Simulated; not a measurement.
# Cs2FeF6Na, a composed functional: a self-consistent calculation at fixed positions

Program: an electronic-structure code (development build), plane waves with its own PAW datasets. The cell is strained, with displaced atoms. It was generated, and needn't be a real material.

## Input

Lengths are in Å, energies in eV and positions fractional. Keys for the starting density, mixing and convergence are left out.

```yaml
crystal:
  lattice:
    - [0.031913, 4.112305, 4.248355]
    - [4.246093, -0.088073, 4.36834]
    - [4.245027, 4.231224, -0.087006]
  atoms:
    - { symbol: Cs, position: [0.268669, 0.253396, 0.222499] }
    - { symbol: Cs, position: [0.739595, 0.75557, 0.755822] }
    - { symbol: Fe, position: [0.004285, 0.988682, 0.987879] }
    - { symbol: F, position: [0.772393, 0.217275, 0.231985] }
    - { symbol: F, position: [0.206083, 0.788927, 0.228774] }
    - { symbol: F, position: [0.230083, 0.774837, 0.755368] }
    - { symbol: F, position: [0.791668, 0.210091, 0.784606] }
    - { symbol: F, position: [0.206435, 0.222714, 0.794485] }
    - { symbol: F, position: [0.749781, 0.777067, 0.232409] }
    - { symbol: Na, position: [0.513229, 0.50498, 0.496842] }
kpoints:
  mp_grid: { grid: [4, 4, 4], shift: [0.5, 0.0, 0.5] }
magnetization:
  spin_polarized: false
scf:
  occupations: { method: fermi_dirac }
  lower_state_search: "off"
hamiltonian:
  pseudopotentials: { kind: paw }
  xc: { exchange: pbe, correlation: pbe }
basis:
  ecutwfc: 420
```

## Result

- Free energy: -22166.1280 eV per cell, -2216.6128 eV per atom (its zero depends on the PAW datasets)
- Energy extrapolated to zero smearing: -22165.9966 eV per cell
- Valence electrons: 85
- k-points at the start of the run: 32
- Spin: not polarised

Electrons near each atom are the smooth valence density's integral over a sphere (radii in Å: Cs 1.40, Fe 1.40, F 0.96, Na 1.40). The spheres may overlap, only waves up to 11 Å⁻¹ are summed, and the values aren't ionic charges.

| Atom | Electrons |
|---|---|
| Cs 1 | 6.74 |
| Cs 2 | 6.74 |
| Fe 3 | 16.77 |
| F 4 | 6.69 |
| F 5 | 6.71 |
| F 6 | 6.72 |
| F 7 | 6.76 |
| F 8 | 6.70 |
| F 9 | 6.69 |
| Na 10 | 8.35 |

Long-wave Fourier components of the smooth valence density, as the integral over the cell of the density times exp(-iG·r), in electrons:

| h k l | d, Å | Re | Im |
|---|---|---|---|
| 0 1 0 | 5.002 | 13.7 | 1.30 |
| 0 0 1 | 5.002 | 12.9 | 0.61 |
| 1 1 1 | 4.869 | 11.1 | 2.40 |
| 1 0 0 | 4.820 | 11.7 | 0.57 |
| 1 1 0 | 4.348 | 23.5 | -1.05 |
| 0 1 1 | 4.229 | 23.2 | -0.89 |
| 1 0 1 | 4.212 | 24.1 | 1.20 |
| 0 1 -1 | 3.101 | 15.0 | -2.55 |
| 1 2 1 | 3.044 | 13.8 | -0.55 |
| 1 0 -1 | 3.020 | 13.7 | -3.67 |
| 1 1 2 | 2.996 | 13.5 | 1.57 |
| 1 -1 0 | 2.973 | 14.5 | 0.38 |
| 2 1 1 | 2.955 | 14.2 | -1.45 |
| 1 2 0 | 2.647 | 4.44 | 1.57 |

This state isn't known to be the ground state. Spin polarisation was switched off, and a magnetic state may lie much lower.
